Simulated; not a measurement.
# Hg2Gd2Cs2Se6, PBE: a self-consistent calculation at fixed positions

Program: an electronic-structure code (development build), plane waves with its own PAW datasets. The cell is disordered. It was generated, and needn't be a real material.

## Input

Lengths are in Å, energies in eV and positions fractional. Keys for the starting density, mixing and convergence are left out.

```yaml
crystal:
  lattice:
    - [7.302039, 0.197408, -0.18577]
    - [-0.494593, 8.151037, 1.30869]
    - [-0.039358, 0.441592, 6.391679]
  atoms:
    - { symbol: Hg, position: [0.976999, 0.518959, 0.390925] }
    - { symbol: Hg, position: [0.426183, 0.160566, 0.819518] }
    - { symbol: Gd, position: [0.997614, 0.199957, 0.760989] }
    - { symbol: Gd, position: [0.935033, 0.996644, 0.320074] }
    - { symbol: Cs, position: [0.387827, 0.232979, 0.297363] }
    - { symbol: Cs, position: [0.600747, 0.548106, 0.742401] }
    - { symbol: Se, position: [0.363141, 0.850641, 0.010381] }
    - { symbol: Se, position: [0.568013, 0.857336, 0.318181] }
    - { symbol: Se, position: [0.244428, 0.729849, 0.380243] }
    - { symbol: Se, position: [0.649213, 0.576961, 0.229672] }
    - { symbol: Se, position: [0.663299, 0.957485, 0.719541] }
    - { symbol: Se, position: [0.219814, 0.896574, 0.661866] }
kpoints:
  mp_grid: { grid: [3, 3, 3], shift: [0.5, 0.5, 0.5] }
magnetization:
  spin_polarized: false
scf:
  occupations: { method: fermi_dirac }
  lower_state_search: "off"
hamiltonian:
  pseudopotentials: { kind: paw }
  xc: pbe
basis:
  ecutwfc: 420
```

## Result

- Free energy: -90434.5027 eV per cell, -7536.2086 eV per atom (its zero depends on the PAW datasets)
- Energy extrapolated to zero smearing: -90433.5433 eV per cell
- Valence electrons: 190
- k-points at the start of the run: 14
- Spin: not polarised

Electrons near each atom are the smooth valence density's integral over a sphere (radii in Å: Hg 1.40, Gd 1.40, Cs 1.40, Se 1.40). The spheres may overlap, only waves up to 11 Å⁻¹ are summed, and the values aren't ionic charges.

| Atom | Electrons |
|---|---|
| Hg 1 | 18.67 |
| Hg 2 | 18.76 |
| Gd 3 | 15.81 |
| Gd 4 | 15.83 |
| Cs 5 | 6.73 |
| Cs 6 | 6.75 |
| Se 7 | 15.18 |
| Se 8 | 15.14 |
| Se 9 | 15.12 |
| Se 10 | 15.02 |
| Se 11 | 14.98 |
| Se 12 | 15.14 |

Long-wave Fourier components of the smooth valence density, as its integral over the cell times exp(-iG·r), in electrons:

| h k l | d, Å | Re | Im |
|---|---|---|---|
| 0 1 0 | 8.052 | 36.0 | 24.9 |
| 1 0 0 | 7.300 | -15.4 | -9.06 |
| 0 0 1 | 6.239 | -24.8 | -5.13 |
| 0 1 1 | 5.578 | 44.0 | 17.0 |
| 1 -1 0 | 5.495 | -19.4 | 1.75 |
| 1 1 0 | 5.326 | -7.57 | -31.1 |
| 1 0 -1 | 4.795 | -39.2 | 4.16 |
| 1 0 1 | 4.693 | -14.5 | -9.75 |
| 1 -1 -1 | 4.523 | 2.99 | -1.32 |
| 0 1 -1 | 4.469 | -28.3 | -44.5 |
| 1 1 1 | 4.347 | -3.93 | -14.5 |
| 0 2 0 | 4.026 | 12.7 | 1.53 |
| 1 -1 1 | 3.814 | 13.1 | -9.59 |
| 1 1 -1 | 3.808 | 0.31 | -6.16 |

This state isn't known to be the ground state.
